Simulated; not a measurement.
# PdMn3N, PBE: a self-consistent calculation at fixed positions

Program: an electronic-structure code (development build), plane waves with its own PAW datasets. The cell is strained, with displaced atoms. It was generated, and needn't be a real material.

## Input

Lengths are in Å, energies in eV and positions fractional. Keys for the starting density, mixing and convergence are left out.

```yaml
crystal:
  lattice:
    - [3.808063, 0.005324, -0.042753]
    - [0.005324, 3.820801, 0.019325]
    - [-0.042753, 0.019325, 3.837004]
  atoms:
    - { symbol: Pd, position: [0.009867, 0.052156, 0.97379] }
    - { symbol: Mn, position: [0.003695, 0.529359, 0.472562] }
    - { symbol: Mn, position: [0.476936, 0.01297, 0.524925] }
    - { symbol: Mn, position: [0.464184, 0.535492, 0.042338] }
    - { symbol: "N", position: [0.507459, 0.459837, 0.517947] }
kpoints:
  mp_grid: { grid: [5, 5, 5], shift: [0.5, 0.0, 0.0] }
magnetization:
  spin_polarized: false
scf:
  occupations: { method: fermi_dirac }
  lower_state_search: "off"
hamiltonian:
  pseudopotentials: { kind: paw }
  xc: pbe
basis:
  ecutwfc: 420
```

## Result

- Free energy: -19053.4031 eV per cell, -3810.6806 eV per atom (its zero depends on the PAW datasets)
- Energy extrapolated to zero smearing: -19053.2925 eV per cell
- Valence electrons: 68
- k-points at the start of the run: 63
- Spin: not polarised

Electrons near each atom are the smooth valence density's integral over a sphere (radii in Å: Pd 1.40, Mn 1.40, N 1.02). The spheres may overlap, only waves up to 11 Å⁻¹ are summed, and the values aren't ionic charges.

| Atom | Electrons |
|---|---|
| Pd 1 | 17.49 |
| Mn 2 | 15.20 |
| Mn 3 | 15.45 |
| Mn 4 | 15.22 |
| N 5 | 5.33 |

Long-wave Fourier components of the smooth valence density, as its integral over the cell times exp(-iG·r), in electrons:

| h k l | d, Å | Re | Im |
|---|---|---|---|
| 0 0 1 | 3.836 | -2.26 | -0.66 |
| 0 1 0 | 3.821 | -2.15 | -1.53 |
| 1 0 0 | 3.807 | -1.60 | -5.30 |
| 1 0 -1 | 2.733 | 4.62 | -2.04 |
| 0 1 1 | 2.721 | 5.22 | 5.53 |
| 1 1 0 | 2.701 | 3.27 | -1.98 |
| 0 1 -1 | 2.693 | 1.85 | -8.46 |
| 1 -1 0 | 2.693 | 2.80 | 2.32 |
| 1 0 1 | 2.673 | 3.86 | -0.53 |
| 1 -1 -1 | 2.228 | 28.3 | 9.79 |
| 1 1 -1 | 2.217 | 28.5 | -4.32 |
| 1 1 1 | 2.199 | 30.0 | -5.33 |
| 1 -1 1 | 2.181 | 29.1 | 9.14 |
| 0 0 2 | 1.918 | 28.0 | -1.64 |

This state isn't known to be the ground state.
